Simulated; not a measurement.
# V2F4, PBE +U: a self-consistent calculation at fixed positions

Program: an electronic-structure code (development build), plane waves with its own PAW datasets. The cell is a known structure type with other elements put in, at an estimated volume. It was generated, and needn't be a real material.

## Input

Lengths are in Å, energies in eV and positions fractional. Keys for the starting density, mixing and convergence are left out.

```yaml
crystal:
  lattice:
    - [5.009322, 0.0, 0.0]
    - [0.0, 5.009322, 0.0]
    - [0.0, 0.0, 3.29288622]
  atoms:
    - { symbol: V, position: [0.0, 0.0, 0.0], spin: 3.0 }
    - { symbol: V, position: [0.5, 0.5, 0.5], spin: -3.0 }
    - { symbol: F, position: [0.304, 0.304, 0.0] }
    - { symbol: F, position: [0.696, 0.696, 0.0] }
    - { symbol: F, position: [0.804, 0.196, 0.5] }
    - { symbol: F, position: [0.196, 0.804, 0.5] }
kpoints:
  mp_grid: { grid: [4, 4, 6], shift: [0.5, 0.5, 0.0] }
magnetization:
  spin_polarized: true
scf:
  occupations: { method: fermi_dirac, width: 0.0207 }
hamiltonian:
  pseudopotentials: { kind: paw }
  xc: pbe
  hubbard:
    projectors: all-electron-ortho-atomic
    sites: [{ species: V, l: d, u_eff: 5.16 }]
basis:
  ecutwfc: 420
```

## Result

- Free energy: -9059.5079 eV per cell, -1509.9180 eV per atom (its zero depends on the PAW datasets)
- Energy extrapolated to zero smearing: -9059.5079 eV per cell
- Valence electrons: 54
- k-points at the start of the run: 24
- Spin: collinear
- Total spin moment of the cell: about 0.0 μB

Electrons near each atom are the smooth valence density's integral over a sphere (radii in Å: V 1.40, F 0.96). The spheres may overlap, only waves up to 11 Å⁻¹ are summed, and the values aren't ionic charges. The spin moments are the program's own, from other spheres that don't overlap.

| Atom | Electrons | Spin moment, μB |
|---|---|---|
| V 1 | 11.91 | 2.34 |
| V 2 | 11.91 | -2.34 |
| F 3 | 6.74 | 0.00 |
| F 4 | 6.74 | 0.00 |
| F 5 | 6.74 | 0.00 |
| F 6 | 6.74 | 0.00 |

Long-wave Fourier components of the smooth valence density, as its integral over the cell times exp(-iG·r), in electrons:

| h k l | d, Å | Re | Im |
|---|---|---|---|
| 1 1 0 | 3.542 | 20.9 | 0.00 |
| 1 -1 0 | 3.542 | 20.9 | 0.00 |
| 0 1 1 | 2.752 | 8.73 | 0.00 |
| 0 1 -1 | 2.752 | 8.73 | 0.00 |
| 1 0 1 | 2.752 | 8.73 | 0.00 |
| 1 0 -1 | 2.752 | 8.73 | 0.00 |
| 0 2 0 | 2.505 | -0.62 | 0.00 |
| 2 0 0 | 2.505 | -0.62 | 0.00 |
| 1 1 1 | 2.412 | -17.0 | 0.00 |
| 1 1 -1 | 2.412 | -17.0 | 0.00 |
| 1 -1 1 | 2.412 | 17.0 | 0.00 |
| 1 -1 -1 | 2.412 | 17.0 | 0.00 |
| 1 2 0 | 2.240 | 10.6 | 0.00 |
| 1 -2 0 | 2.240 | -10.6 | 0.00 |

This state isn't known to be the ground state.
